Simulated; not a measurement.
# TiS2Li, a composed functional: a self-consistent calculation at fixed positions

Program: an electronic-structure code (development build), plane waves with its own PAW datasets. The cell matches entry 1508368 of the Crystallography Open Database, at 0.973 times its volume per atom.

## Input

Lengths are in Å, energies in eV and positions fractional. Keys for the starting density, mixing and convergence are left out.

```yaml
crystal:
  lattice:
    - [3.377124, 0.0, 0.0]
    - [-1.688562, 2.924677, 0.0]
    - [0.0, 0.0, 5.647435]
  atoms:
    - { symbol: Ti, position: [0.0, 0.0, 0.0], spin: 1.0 }
    - { symbol: S, position: [0.3333, 0.6667, 0.25], spin: 0.0 }
    - { symbol: S, position: [0.6667, 0.3333, 0.75], spin: 0.0 }
    - { symbol: Li, position: [0.0, 0.0, 0.5], spin: 0.0 }
kpoints:
  mp_grid: { grid: [6, 6, 3], shift: [0, 0, 0] }
magnetization:
  spin_polarized: true
scf:
  occupations: { method: fermi_dirac }
hamiltonian:
  pseudopotentials: { kind: paw }
  xc:
    exchange: pbe
    correlation: pbe
    exx: { coeff: 0.249, omega: 0.323 }
basis:
  ecutwfc: 420
```

## Result

- Free energy: -4514.7592 eV per cell, -1128.6898 eV per atom (its zero depends on the PAW datasets)
- Energy extrapolated to zero smearing: -4514.7499 eV per cell
- Valence electrons: 27
- k-points at the start of the run: 34
- Spin: collinear
- Total spin moment of the cell: about 0.9 μB

Electrons near each atom are the smooth valence density's integral over a sphere (radii in Å: Ti 1.40, S 1.32, Li 1.40). The spheres may overlap, only waves up to 11 Å⁻¹ are summed, and the values aren't ionic charges. The spin moments are the program's own, from other spheres that don't overlap.

| Atom | Electrons | Spin moment, μB |
|---|---|---|
| Ti 1 | 11.21 | 0.67 |
| S 2 | 5.61 | 0.00 |
| S 3 | 5.61 | 0.00 |
| Li 4 | 3.31 | 0.01 |

Long-wave Fourier components of the smooth valence density, as its integral over the cell times exp(-iG·r), in electrons:

| h k l | d, Å | Re | Im |
|---|---|---|---|
| 0 0 1 | 5.647 | 7.60 | 0.00 |
| 0 1 0 | 2.925 | 6.43 | 0.00 |
| 1 0 0 | 2.925 | 6.43 | 0.00 |
| 1 -1 0 | 2.925 | 6.43 | 0.00 |
| 0 0 2 | 2.824 | 3.82 | 0.00 |
| 0 1 1 | 2.597 | 8.14 | 0.00 |
| 0 1 -1 | 2.597 | 1.20 | 0.00 |
| 1 0 1 | 2.597 | 1.20 | 0.00 |
| 1 0 -1 | 2.597 | 8.14 | 0.00 |
| 1 -1 1 | 2.597 | 8.14 | 0.00 |
| 1 -1 -1 | 2.597 | 1.20 | 0.00 |
| 0 1 2 | 2.031 | 7.26 | 0.00 |
| 0 1 -2 | 2.031 | 7.12 | 0.00 |
| 1 0 2 | 2.031 | 7.12 | 0.00 |

This state isn't known to be the ground state.
